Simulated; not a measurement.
# Nd2P2, PBE +U: a self-consistent calculation at fixed positions

Program: an electronic-structure code (development build), plane waves with its own PAW datasets. The cell is a known structure type with other elements put in, at an estimated volume. It was generated, and needn't be a real material.

## Input

Lengths are in Å, energies in eV and positions fractional. Keys for the starting density, mixing and convergence are left out.

```yaml
crystal:
  lattice:
    - [2.88262875, 2.88262875, 0.0]
    - [-2.88262875, 2.88262875, 0.0]
    - [0.0, 0.0, 5.76525749]
  atoms:
    - { symbol: Nd, position: [0.0, 0.0, 0.0], spin: 3.0 }
    - { symbol: Nd, position: [0.5, 0.5, 0.5], spin: 3.0 }
    - { symbol: P, position: [0.0, 0.0, 0.5] }
    - { symbol: P, position: [0.5, 0.5, 0.0] }
kpoints:
  mp_grid: { grid: [5, 5, 3], shift: [0.0, 0.0, 0.5] }
magnetization:
  spin_polarized: true
scf:
  occupations: { method: fermi_dirac, width: 0.0138 }
  lower_state_search: full
hamiltonian:
  pseudopotentials: { kind: paw }
  xc: pbe
  hubbard:
    projectors: all-electron-ortho-atomic
    sites: [{ species: Nd, l: f, u_eff: 5.07 }]
basis:
  ecutwfc: 420
```

## Result

- Free energy: -16178.1653 eV per cell, -4044.5413 eV per atom (its zero depends on the PAW datasets)
- Energy extrapolated to zero smearing: -16178.1652 eV per cell
- Valence electrons: 38
- k-points at the start of the run: 38 (the crystal's symmetry wasn't imposed)
- Spin: collinear
- Total spin moment of the cell: about 0.0 μB

Electrons near each atom are the smooth valence density's integral over a sphere (radii in Å: Nd 1.40, P 1.39). The spheres may overlap, only waves up to 11 Å⁻¹ are summed, and the values aren't ionic charges. The spin moments are the program's own, from other spheres that don't overlap.

| Atom | Electrons | Spin moment, μB |
|---|---|---|
| Nd 1 | 11.50 | -2.98 |
| Nd 2 | 11.50 | 2.98 |
| P 3 | 4.64 | -0.03 |
| P 4 | 4.64 | 0.03 |

Long-wave Fourier components of the smooth valence density, as its integral over the cell times exp(-iG·r), in electrons:

| h k l | d, Å | Re | Im |
|---|---|---|---|
| 0 1 1 | 3.329 | 10.1 | 0.00 |
| 0 1 -1 | 3.329 | 10.1 | 0.00 |
| 1 0 1 | 3.329 | 10.1 | 0.00 |
| 1 0 -1 | 3.329 | 10.1 | 0.00 |
| 1 1 0 | 2.883 | 15.7 | 0.00 |
| 1 -1 0 | 2.883 | 15.7 | 0.00 |
| 0 0 2 | 2.883 | 15.7 | 0.00 |
| 0 2 0 | 2.038 | 7.24 | 0.00 |
| 2 0 0 | 2.038 | 7.24 | 0.00 |
| 1 1 2 | 2.038 | 7.23 | 0.00 |
| 1 1 -2 | 2.038 | 7.23 | 0.00 |
| 1 -1 2 | 2.038 | 7.23 | 0.00 |
| 1 -1 -2 | 2.038 | 7.23 | 0.00 |
| 1 2 1 | 1.738 | 4.21 | 0.00 |

This state isn't known to be the ground state. An open f shell has many self-consistent states, and a run often ends in a higher one.
